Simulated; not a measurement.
# Sr2V2O6, r2SCAN: a self-consistent calculation at fixed positions

Program: an electronic-structure code (development build), plane waves with its own PAW datasets. The cell matches entry 1512119 of the Crystallography Open Database, at 1.008 times its volume per atom.

## Input

Lengths are in Å, energies in eV and positions fractional. Keys for the starting density, mixing and convergence are left out.

```yaml
crystal:
  lattice:
    - [3.85041892, 0.0, 0.0]
    - [0.0, 3.85041892, 0.0]
    - [0.0, 0.0, 7.70083784]
  atoms:
    - { symbol: Sr, position: [0.5, 0.5, 0.25] }
    - { symbol: Sr, position: [0.5, 0.5, 0.75] }
    - { symbol: V, position: [0.0, 0.0, 0.0], spin: 2.0 }
    - { symbol: V, position: [0.0, 0.0, 0.5], spin: -2.0 }
    - { symbol: O, position: [0.5, 0.0, 0.0] }
    - { symbol: O, position: [0.5, 0.0, 0.5] }
    - { symbol: O, position: [0.0, 0.5, 0.0] }
    - { symbol: O, position: [0.0, 0.5, 0.5] }
    - { symbol: O, position: [0.0, 0.0, 0.25] }
    - { symbol: O, position: [0.0, 0.0, 0.75] }
kpoints:
  mp_grid: { grid: [5, 5, 3], shift: [0.5, 0.5, 0.5] }
magnetization:
  spin_polarized: true
scf:
  occupations: { method: gaussian, width: 0.021 }
hamiltonian:
  pseudopotentials: { kind: paw }
  xc: r2scan
basis:
  ecutwfc: 500
```

## Result

- Free energy: -16370.6519 eV per cell, -1637.0652 eV per atom (its zero depends on the PAW datasets)
- Energy extrapolated to zero smearing: -16370.6510 eV per cell
- Valence electrons: 82
- k-points at the start of the run: 12
- Spin: collinear
- Total spin moment of the cell: about 0.0 μB

Electrons near each atom are the smooth valence density's integral over a sphere (radii in Å: Sr 1.40, V 1.40, O 0.95). The spheres may overlap, only waves up to 11 Å⁻¹ are summed, and the values aren't ionic charges. The spin moments are the program's own, from other spheres that don't overlap.

| Atom | Electrons | Spin moment, μB |
|---|---|---|
| Sr 1 | 8.07 | 0.00 |
| Sr 2 | 8.07 | 0.00 |
| V 3 | 13.41 | 0.68 |
| V 4 | 13.42 | -0.68 |
| O 5 | 5.77 | -0.04 |
| O 6 | 5.77 | 0.04 |
| O 7 | 5.77 | -0.04 |
| O 8 | 5.77 | 0.04 |
| O 9 | 5.78 | 0.00 |
| O 10 | 5.78 | 0.00 |

Long-wave Fourier components of the smooth valence density, as its integral over the cell times exp(-iG·r), in electrons:

| h k l | d, Å | Re | Im |
|---|---|---|---|
| 0 0 2 | 3.850 | 17.2 | 0.00 |
| 0 1 0 | 3.850 | 17.3 | 0.00 |
| 1 0 0 | 3.850 | 17.3 | 0.00 |
| 0 1 2 | 2.723 | 14.9 | 0.00 |
| 0 1 -2 | 2.723 | 14.9 | 0.00 |
| 1 0 2 | 2.723 | 14.9 | 0.00 |
| 1 0 -2 | 2.723 | 14.9 | 0.00 |
| 1 1 0 | 2.723 | 14.9 | 0.00 |
| 1 -1 0 | 2.723 | 14.9 | 0.00 |
| 1 1 2 | 2.223 | -14.1 | 0.00 |
| 1 1 -2 | 2.223 | -14.1 | 0.00 |
| 1 -1 2 | 2.223 | -14.1 | 0.00 |
| 1 -1 -2 | 2.223 | -14.1 | 0.00 |
| 0 0 4 | 1.925 | 32.1 | 0.00 |

This state isn't known to be the ground state.
